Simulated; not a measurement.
# Ce2As2H, a composed functional: a self-consistent calculation at fixed positions

Program: an electronic-structure code (development build), plane waves with its own PAW datasets. The cell is a crystal's, with a point defect. It was generated, and needn't be a real material.

## Input

Lengths are in Å, energies in eV and positions fractional. Keys for the starting density, mixing and convergence are left out.

```yaml
crystal:
  lattice:
    - [-3.046333, 0.086254, 3.026136]
    - [3.127201, -0.114765, 3.107005]
    - [-0.20102, 6.222697, -0.028511]
  atoms:
    - { symbol: Ce, position: [0.96304, 0.019691, 0.012789] }
    - { symbol: Ce, position: [0.466946, 0.420597, 0.490709] }
    - { symbol: As, position: [0.047443, 0.982212, 0.502391] }
    - { symbol: As, position: [0.419256, 0.496905, 0.989217] }
    - { symbol: H, position: [0.513242, 0.992088, 0.29017] }
kpoints:
  mp_grid: { grid: [4, 4, 3], shift: [0.5, 0.5, 0.5] }
magnetization:
  spin_polarized: false
scf:
  occupations: { method: fermi_dirac, width: 0.0307 }
  lower_state_search: "off"
hamiltonian:
  pseudopotentials: { kind: paw }
  xc:
    exchange: { pbe: { weight: 1.0, kappa: 0.899, mu: 0.2326 } }
    correlation: pbesol
basis:
  ecutwfc: 420
```

## Result

- Free energy: -22965.2263 eV per cell, -4593.0453 eV per atom (its zero depends on the PAW datasets)
- Energy extrapolated to zero smearing: -22965.2000 eV per cell
- Valence electrons: 55
- k-points at the start of the run: 24
- Spin: not polarised

Electrons near each atom are the smooth valence density's integral over a sphere (radii in Å: Ce 1.40, As 1.40, H 0.66). The spheres may overlap, only waves up to 11 Å⁻¹ are summed, and the values aren't ionic charges.

| Atom | Electrons |
|---|---|
| Ce 1 | 9.26 |
| Ce 2 | 9.35 |
| As 3 | 14.17 |
| As 4 | 14.12 |
| H 5 | 0.62 |

Long-wave Fourier components of the smooth valence density, as its integral over the cell times exp(-iG·r), in electrons:

| h k l | d, Å | Re | Im |
|---|---|---|---|
| 0 0 1 | 6.213 | -0.28 | -1.06 |
| 0 1 0 | 4.404 | 1.63 | -3.34 |
| 1 0 0 | 4.291 | 0.08 | -9.34 |
| 0 1 -1 | 3.684 | -11.4 | 2.27 |
| 1 0 1 | 3.598 | -8.34 | 0.58 |
| 0 1 1 | 3.508 | -11.9 | -0.91 |
| 1 0 -1 | 3.467 | -9.55 | 0.21 |
| 0 0 2 | 3.106 | 29.5 | 1.24 |
| 1 -1 0 | 3.081 | 26.8 | 1.10 |
| 1 1 0 | 3.066 | 26.4 | 6.93 |
| 1 -1 1 | 2.834 | -0.41 | 11.8 |
| 1 1 -1 | 2.758 | -0.05 | 3.56 |
| 1 1 1 | 2.741 | -0.04 | 5.28 |
| 1 -1 -1 | 2.692 | -0.16 | 9.61 |

This state isn't known to be the ground state.
